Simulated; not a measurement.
# Lu2Zn2Sn2, PBE: a self-consistent calculation at fixed positions

Program: an electronic-structure code (development build), plane waves with its own PAW datasets. The cell is a known structure type with other elements put in, at an estimated volume. It was generated, and needn't be a real material.

## Input

Lengths are in Å, energies in eV and positions fractional. Keys for the starting density, mixing and convergence are left out.

```yaml
crystal:
  lattice:
    - [4.605654, 0.0, 0.0]
    - [-2.302827, 3.988615, 0.0]
    - [0.0, 0.0, 7.547139]
  atoms:
    - { symbol: Lu, position: [0.0, 0.0, 0.247] }
    - { symbol: Lu, position: [0.0, 0.0, 0.747] }
    - { symbol: Zn, position: [0.3333, 0.6667, 0.0518] }
    - { symbol: Zn, position: [0.6666, 0.3333, 0.5518] }
    - { symbol: Sn, position: [0.3333, 0.6667, 0.467] }
    - { symbol: Sn, position: [0.6666, 0.3333, 0.967] }
kpoints:
  mp_grid: { grid: [5, 5, 3], shift: [0.0, 0.0, 0.0] }
magnetization:
  spin_polarized: false
scf:
  occupations: { method: fermi_dirac, width: 0.0303 }
  lower_state_search: "off"
hamiltonian:
  pseudopotentials: { kind: paw }
  xc: pbe
basis:
  ecutwfc: 420
```

## Result

- Free energy: -48153.5307 eV per cell, -8025.5885 eV per atom (its zero depends on the PAW datasets)
- Energy extrapolated to zero smearing: -48153.5212 eV per cell
- Valence electrons: 102
- k-points at the start of the run: 24
- Spin: not polarised

Electrons near each atom are the smooth valence density's integral over a sphere (radii in Å: Lu 1.40, Zn 1.40, Sn 1.40). The spheres may overlap, only waves up to 11 Å⁻¹ are summed, and the values aren't ionic charges.

| Atom | Electrons |
|---|---|
| Lu 1 | 22.78 |
| Lu 2 | 22.78 |
| Zn 3 | 11.23 |
| Zn 4 | 11.23 |
| Sn 5 | 12.36 |
| Sn 6 | 12.36 |

Long-wave Fourier components of the smooth valence density, as its integral over the cell times exp(-iG·r), in electrons:

| h k l | d, Å | Re | Im |
|---|---|---|---|
| 0 1 0 | 3.989 | 19.7 | 0.00 |
| 1 0 0 | 3.989 | 19.7 | -0.01 |
| 1 -1 0 | 3.989 | 19.7 | -0.01 |
| 0 0 2 | 3.774 | -5.69 | -5.08 |
| 0 1 1 | 3.526 | 8.37 | -0.70 |
| 0 1 -1 | 3.526 | -8.37 | -0.70 |
| 1 0 1 | 3.526 | -8.37 | 0.70 |
| 1 0 -1 | 3.526 | 8.37 | 0.70 |
| 1 -1 1 | 3.526 | 8.37 | -0.70 |
| 1 -1 -1 | 3.526 | -8.37 | -0.70 |
| 0 1 2 | 2.741 | -45.5 | 0.61 |
| 0 1 -2 | 2.741 | -45.5 | -0.61 |
| 1 0 2 | 2.741 | -45.5 | 0.60 |
| 1 0 -2 | 2.741 | -45.5 | -0.61 |

This state isn't known to be the ground state.
